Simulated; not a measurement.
# SbAgLi2, r2SCAN0: a self-consistent calculation at fixed positions

Program: an electronic-structure code (development build), plane waves with its own PAW datasets. The cell is a crystal's, with a point defect. It was generated, and needn't be a real material.

## Input

Lengths are in Å, energies in eV and positions fractional. Keys for the starting density, mixing and convergence are left out.

```yaml
crystal:
  lattice:
    - [-0.02749, 3.451716, 3.287164]
    - [3.330605, -0.000541, 3.260214]
    - [3.330368, 3.424528, -0.000303]
  atoms:
    - { symbol: Sb, position: [0.745111, 0.706071, 0.694866] }
    - { symbol: Ag, position: [0.910943, 0.070476, 0.09264] }
    - { symbol: Li, position: [0.30391, 0.259399, 0.282278] }
    - { symbol: Li, position: [0.43258, 0.523114, 0.468714] }
kpoints:
  mp_grid: { grid: [3, 3, 3], shift: [0, 0, 0] }
magnetization:
  spin_polarized: false
scf:
  occupations: { method: gaussian, width: 0.0123 }
hamiltonian:
  pseudopotentials: { kind: paw }
  xc: r2scan0
basis:
  ecutwfc: 500
```

## Result

The hybrid ran on the mesh above. Its free energy and density were then corrected to a 5×5×5 mesh, by adding the change that an r2SCAN run showed between the two meshes.

- Free energy: -14513.6760 eV per cell, -3628.4190 eV per atom (its zero depends on the PAW datasets)
- Valence electrons: 40
- k-points at the start of the run: 14
- Spin: not polarised

Electrons near each atom are the smooth valence density's integral over a sphere (radii in Å: Sb 1.40, Ag 1.40, Li 1.40). The spheres may overlap, only waves up to 11 Å⁻¹ are summed, and the values aren't ionic charges.

| Atom | Electrons |
|---|---|
| Sb 1 | 13.37 |
| Ag 2 | 18.29 |
| Li 3 | 2.73 |
| Li 4 | 2.73 |

Long-wave Fourier components of the smooth valence density, as the integral over the cell of the density times exp(-iG·r), in electrons:

| h k l | d, Å | Re | Im |
|---|---|---|---|
| 1 0 0 | 3.900 | 9.53 | 15.8 |
| 0 0 1 | 3.859 | 6.12 | -0.40 |
| 0 1 0 | 3.857 | 8.13 | 2.29 |
| 1 1 1 | 3.857 | 18.9 | -14.3 |
| 1 0 1 | 3.438 | 4.52 | -1.78 |
| 0 1 1 | 3.344 | -0.77 | -16.7 |
| 1 1 0 | 3.274 | 4.32 | -0.01 |
| 1 -1 0 | 2.407 | 15.4 | 7.52 |
| 1 1 2 | 2.388 | 11.3 | -3.24 |
| 2 1 1 | 2.380 | 17.6 | 5.35 |
| 0 1 -1 | 2.362 | 20.2 | 0.63 |
| 1 0 -1 | 2.349 | 13.9 | 7.26 |
| 1 2 1 | 2.330 | 13.1 | -2.94 |
| 2 0 1 | 2.069 | 10.3 | -1.38 |

This state isn't known to be the ground state.
